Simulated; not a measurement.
# H6Cs2Cl2, PBE: a self-consistent calculation at fixed positions

Program: an electronic-structure code (development build), plane waves with its own PAW datasets. The cell is a known structure type with other elements put in, then strained and with its atoms displaced. It was generated, and needn't be a real material.

## Input

Lengths are in Å, energies in eV and positions fractional. Keys for the starting density, mixing and convergence are left out.

```yaml
crystal:
  lattice:
    - [5.428406, 0.03702, 0.013946]
    - [0.043114, 6.218863, -0.025329]
    - [-2.557364, -0.049423, 7.859573]
  atoms:
    - { symbol: H, position: [0.919038, 0.2446, 0.63504] }
    - { symbol: H, position: [0.10322, 0.742596, 0.354974] }
    - { symbol: Cs, position: [0.185088, 0.745028, 0.759226] }
    - { symbol: Cs, position: [0.803761, 0.252477, 0.227668] }
    - { symbol: H, position: [0.690388, 0.445009, 0.82974] }
    - { symbol: H, position: [0.284905, 0.945557, 0.17247] }
    - { symbol: H, position: [0.29615, 0.546011, 0.181332] }
    - { symbol: H, position: [0.709342, 0.049684, 0.82521] }
    - { symbol: Cl, position: [0.749899, 0.250188, 0.752743] }
    - { symbol: Cl, position: [0.233136, 0.754286, 0.238083] }
kpoints:
  mp_grid: { grid: [4, 3, 3], shift: [0.5, 0.0, 0.0] }
magnetization:
  spin_polarized: false
scf:
  occupations: { method: fermi_dirac }
  lower_state_search: "off"
hamiltonian:
  pseudopotentials: { kind: paw }
  xc: pbe
basis:
  ecutwfc: 420
```

## Result

- Free energy: -13586.2884 eV per cell, -1358.6288 eV per atom (its zero depends on the PAW datasets)
- Energy extrapolated to zero smearing: -13586.1671 eV per cell
- Valence electrons: 38
- k-points at the start of the run: 18
- Spin: not polarised

Electrons near each atom are the smooth valence density's integral over a sphere (radii in Å: H 0.66, Cs 1.40, Cl 1.28). The spheres may overlap, only waves up to 11 Å⁻¹ are summed, and the values aren't ionic charges.

| Atom | Electrons |
|---|---|
| H 1 | 0.65 |
| H 2 | 0.74 |
| Cs 3 | 6.68 |
| Cs 4 | 6.68 |
| H 5 | 0.67 |
| H 6 | 0.72 |
| H 7 | 0.69 |
| H 8 | 0.67 |
| Cl 9 | 6.49 |
| Cl 10 | 6.63 |

Long-wave Fourier components of the smooth valence density, as its integral over the cell times exp(-iG·r), in electrons:

| h k l | d, Å | Re | Im |
|---|---|---|---|
| 0 0 1 | 7.866 | 2.60 | 0.06 |
| 0 1 0 | 6.218 | -0.21 | -0.13 |
| 1 0 0 | 5.166 | 5.38 | 0.05 |
| 1 0 -1 | 5.095 | 2.48 | 0.42 |
| 0 1 -1 | 4.898 | -1.32 | 0.02 |
| 0 1 1 | 4.859 | 1.38 | -0.16 |
| 1 1 0 | 3.994 | 19.4 | 0.75 |
| 1 1 -1 | 3.972 | 3.48 | 0.08 |
| 1 -1 0 | 3.953 | -19.1 | -0.67 |
| 0 0 2 | 3.933 | -19.9 | -1.30 |
| 1 -1 -1 | 3.911 | -2.65 | -0.26 |
| 1 0 1 | 3.814 | -5.03 | -0.03 |
| 1 0 -2 | 3.729 | -2.16 | 0.62 |
| 0 1 -2 | 3.336 | 1.73 | -0.02 |

This state isn't known to be the ground state.
